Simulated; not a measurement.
# Os2O6Ca2, PBE +U: a self-consistent calculation at fixed positions

Program: an electronic-structure code (development build), plane waves with its own PAW datasets. The cell is a known structure type with other elements put in, at an estimated volume. It was generated, and needn't be a real material.

## Input

Lengths are in Å, energies in eV and positions fractional. Keys for the starting density, mixing and convergence are left out.

```yaml
crystal:
  lattice:
    - [3.99268963, 0.0, 0.0]
    - [0.0, 3.99268963, 0.0]
    - [0.0, 0.0, 7.98537925]
  symmetry: { detect: false, time_reversal: true }
  atoms:
    - { symbol: Os, position: [0.0, 0.0, 0.0], spin: 4.0 }
    - { symbol: Os, position: [0.0, 0.0, 0.5], spin: -4.0 }
    - { symbol: O, position: [0.5, 0.0, 0.0] }
    - { symbol: O, position: [0.5, 0.0, 0.5] }
    - { symbol: O, position: [0.0, 0.5, 0.0] }
    - { symbol: O, position: [0.0, 0.5, 0.5] }
    - { symbol: O, position: [0.0, 0.0, 0.25] }
    - { symbol: O, position: [0.0, 0.0, 0.75] }
    - { symbol: Ca, position: [0.5, 0.5, 0.25] }
    - { symbol: Ca, position: [0.5, 0.5, 0.75] }
kpoints:
  mp_grid: { grid: [5, 5, 3], shift: [0.0, 0.0, 0.0] }
magnetization:
  spin_polarized: true
scf:
  occupations: { method: fermi_dirac }
hamiltonian:
  pseudopotentials: { kind: paw }
  xc: pbe
  hubbard:
    projectors: all-electron-ortho-atomic
    sites: [{ species: Os, l: d, u_eff: 1.71 }]
basis:
  ecutwfc: 420
```

## Result

- Free energy: -29805.1866 eV per cell, -2980.5187 eV per atom (its zero depends on the PAW datasets)
- Energy extrapolated to zero smearing: -29805.1508 eV per cell
- Valence electrons: 88
- k-points at the start of the run: 38
- Spin: collinear
- Total spin moment of the cell: about -3.8 μB

Electrons near each atom are the smooth valence density's integral over a sphere (radii in Å: Os 1.40, O 0.95, Ca 1.40). The spheres may overlap, only waves up to 11 Å⁻¹ are summed, and the values aren't ionic charges. The spin moments are the program's own, from other spheres that don't overlap.

| Atom | Electrons | Spin moment, μB |
|---|---|---|
| Os 1 | 15.35 | -0.90 |
| Os 2 | 15.35 | -0.90 |
| O 3 | 5.73 | -0.17 |
| O 4 | 5.73 | -0.17 |
| O 5 | 5.73 | -0.17 |
| O 6 | 5.73 | -0.17 |
| O 7 | 5.73 | -0.16 |
| O 8 | 5.73 | -0.16 |
| Ca 9 | 8.28 | -0.01 |
| Ca 10 | 8.28 | -0.01 |

Long-wave Fourier components of the smooth valence density, as the integral over the cell of the density times exp(-iG·r), in electrons:

| h k l | d, Å | Re | Im |
|---|---|---|---|
| 0 1 0 | 3.993 | 19.1 | 0.00 |
| 1 0 0 | 3.993 | 19.1 | 0.00 |
| 0 0 2 | 3.993 | 19.1 | 0.00 |
| 1 1 0 | 2.823 | 18.7 | 0.00 |
| 1 -1 0 | 2.823 | 18.7 | 0.00 |
| 0 1 2 | 2.823 | 18.7 | 0.00 |
| 0 1 -2 | 2.823 | 18.7 | 0.00 |
| 1 0 2 | 2.823 | 18.7 | 0.00 |
| 1 0 -2 | 2.823 | 18.7 | 0.00 |
| 1 1 2 | 2.305 | -17.1 | 0.00 |
| 1 1 -2 | 2.305 | -17.1 | 0.00 |
| 1 -1 2 | 2.305 | -17.1 | 0.00 |
| 1 -1 -2 | 2.305 | -17.1 | 0.00 |
| 0 2 0 | 1.996 | 35.2 | 0.00 |

This state isn't known to be the ground state.
